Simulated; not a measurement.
# K2Zn2Sb2, r2SCAN: a self-consistent calculation at fixed positions

Program: an electronic-structure code (development build), plane waves with its own PAW datasets. The cell is a slab in vacuum. It was generated, and needn't be a real material.

## Input

Lengths are in Å, energies in eV and positions fractional. Keys for the starting density, mixing and convergence are left out.

```yaml
crystal:
  lattice:
    - [11.264186, 0.0, 0.0]
    - [2.370006, -7.278356, 0.0]
    - [0.0, 0.0, 12.531883]
  atoms:
    - { symbol: K, position: [0.025929, 0.170703, 0.059806] }
    - { symbol: K, position: [0.536336, 0.406748, 0.16108] }
    - { symbol: Zn, position: [0.265483, 0.418173, 0.013297] }
    - { symbol: Zn, position: [0.792168, 0.943447, 0.108263] }
    - { symbol: Sb, position: [0.793361, 0.613763, 0.117976] }
    - { symbol: Sb, position: [0.247582, 0.69409, 0.041386] }
kpoints:
  mp_grid: { grid: [2, 3, 1], shift: [0.5, 0.5, 0.0] }
magnetization:
  spin_polarized: false
scf:
  occupations: { method: fermi_dirac, width: 0.0111 }
  lower_state_search: "off"
hamiltonian:
  pseudopotentials: { kind: paw }
  xc: r2scan
basis:
  ecutwfc: 500
```

## Result

- Free energy: -22729.0881 eV per cell, -3788.1813 eV per atom (its zero depends on the PAW datasets)
- Energy extrapolated to zero smearing: -22729.0792 eV per cell
- Valence electrons: 72
- k-points at the start of the run: 3
- Spin: not polarised

Electrons near each atom are the smooth valence density's integral over a sphere (radii in Å: K 1.40, Zn 1.40, Sb 1.40). The spheres may overlap, only waves up to 11 Å⁻¹ are summed, and the values aren't ionic charges.

| Atom | Electrons |
|---|---|
| K 1 | 7.79 |
| K 2 | 7.79 |
| Zn 3 | 11.40 |
| Zn 4 | 10.98 |
| Sb 5 | 13.00 |
| Sb 6 | 13.29 |

Long-wave Fourier components of the smooth valence density, as the integral over the cell of the density times exp(-iG·r), in electrons:

| h k l | d, Å | Re | Im |
|---|---|---|---|
| 0 0 1 | 12.532 | 58.0 | -32.2 |
| 1 0 0 | 10.711 | 6.17 | -0.26 |
| 1 0 1 | 8.142 | 19.8 | -7.23 |
| 1 0 -1 | 8.142 | -5.19 | -5.68 |
| 0 1 0 | 7.278 | -17.3 | 9.56 |
| 1 1 0 | 7.134 | 5.67 | 14.1 |
| 0 1 1 | 6.294 | -8.34 | 14.2 |
| 0 1 -1 | 6.294 | -18.5 | 1.61 |
| 0 0 2 | 6.266 | 27.6 | -43.9 |
| 1 1 1 | 6.200 | 8.32 | 10.9 |
| 1 1 -1 | 6.200 | 1.18 | 14.0 |
| 1 0 2 | 5.408 | 22.8 | -23.9 |
| 1 0 -2 | 5.408 | -6.46 | -14.9 |
| 2 0 0 | 5.355 | -29.6 | 8.06 |

This state isn't known to be the ground state.
